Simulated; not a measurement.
# Ge2O8Cd2Li4, PBE: a self-consistent calculation at fixed positions

Program: an electronic-structure code (development build), plane waves with its own PAW datasets. The cell is a slab in vacuum. It was generated, and needn't be a real material.

## Input

Lengths are in Å, energies in eV and positions fractional. Keys for the starting density, mixing and convergence are left out.

```yaml
crystal:
  lattice:
    - [6.719885, 0.0, 0.0]
    - [-0.221322, -4.978847, 0.0]
    - [0.0, 0.0, 17.939723]
  atoms:
    - { symbol: Ge, position: [0.547765, 0.985918, 0.213401] }
    - { symbol: Ge, position: [0.007405, 0.461639, 0.092341] }
    - { symbol: O, position: [0.552716, 0.372855, 0.216647] }
    - { symbol: O, position: [0.008814, 0.88122, 0.102265] }
    - { symbol: O, position: [0.333189, 0.885023, 0.268561] }
    - { symbol: O, position: [0.222019, 0.392299, 0.057569] }
    - { symbol: O, position: [0.762422, 0.900806, 0.25561] }
    - { symbol: O, position: [0.779182, 0.391552, 0.050446] }
    - { symbol: Cd, position: [0.043212, 0.004287, 0.202513] }
    - { symbol: Cd, position: [0.51782, 0.4956, 0.10809] }
    - { symbol: Li, position: [0.305947, 0.549106, 0.251603] }
    - { symbol: Li, position: [0.244077, 0.02383, 0.047313] }
    - { symbol: Li, position: [0.804099, 0.508357, 0.253756] }
    - { symbol: Li, position: [0.763352, 0.018226, 0.05121] }
    - { symbol: O, position: [0.047228, 0.439606, 0.211306] }
    - { symbol: O, position: [0.544285, 0.953547, 0.107761] }
kpoints:
  mp_grid: { grid: [3, 4, 1], shift: [0.0, 0.5, 0.0] }
magnetization:
  spin_polarized: false
scf:
  occupations: { method: fermi_dirac }
  lower_state_search: "off"
hamiltonian:
  pseudopotentials: { kind: paw }
  xc: pbe
basis:
  ecutwfc: 420
```

## Result

- Free energy: -30460.2910 eV per cell, -1903.7682 eV per atom (its zero depends on the PAW datasets)
- Energy extrapolated to zero smearing: -30460.2909 eV per cell
- Valence electrons: 128
- k-points at the start of the run: 6
- Spin: not polarised

Electrons near each atom are the smooth valence density's integral over a sphere (radii in Å: Ge 1.40, O 0.95, Cd 1.40, Li 1.40). The spheres may overlap, only waves up to 11 Å⁻¹ are summed, and the values aren't ionic charges.

| Atom | Electrons |
|---|---|
| Ge 1 | 14.39 |
| Ge 2 | 14.42 |
| O 3 | 5.70 |
| O 4 | 5.71 |
| O 5 | 5.67 |
| O 6 | 5.84 |
| O 7 | 5.76 |
| O 8 | 5.74 |
| Cd 9 | 19.07 |
| Cd 10 | 18.91 |
| Li 11 | 3.97 |
| Li 12 | 3.21 |
| Li 13 | 3.59 |
| Li 14 | 3.75 |
| O 15 | 5.60 |
| O 16 | 5.65 |

Long-wave Fourier components of the smooth valence density, as its integral over the cell times exp(-iG·r), in electrons:

| h k l | d, Å | Re | Im |
|---|---|---|---|
| 0 0 1 | 17.940 | 63.6 | -94.8 |
| 0 0 2 | 8.970 | -29.5 | -72.2 |
| 1 0 0 | 6.713 | 0.16 | 2.53 |
| 1 0 1 | 6.287 | 3.49 | 3.06 |
| 1 0 -1 | 6.287 | 0.49 | 0.76 |
| 0 0 3 | 5.980 | -31.7 | -6.66 |
| 1 0 2 | 5.375 | 4.22 | -0.70 |
| 1 0 -2 | 5.375 | 0.41 | 1.30 |
| 0 1 0 | 4.979 | 0.78 | -3.14 |
| 0 1 1 | 4.798 | -12.6 | -17.7 |
| 0 1 -1 | 4.798 | -15.4 | 2.98 |
| 0 0 4 | 4.485 | 5.83 | -5.79 |
| 1 0 3 | 4.465 | 1.08 | -0.20 |
| 1 0 -3 | 4.465 | -0.58 | -0.66 |

This state isn't known to be the ground state.
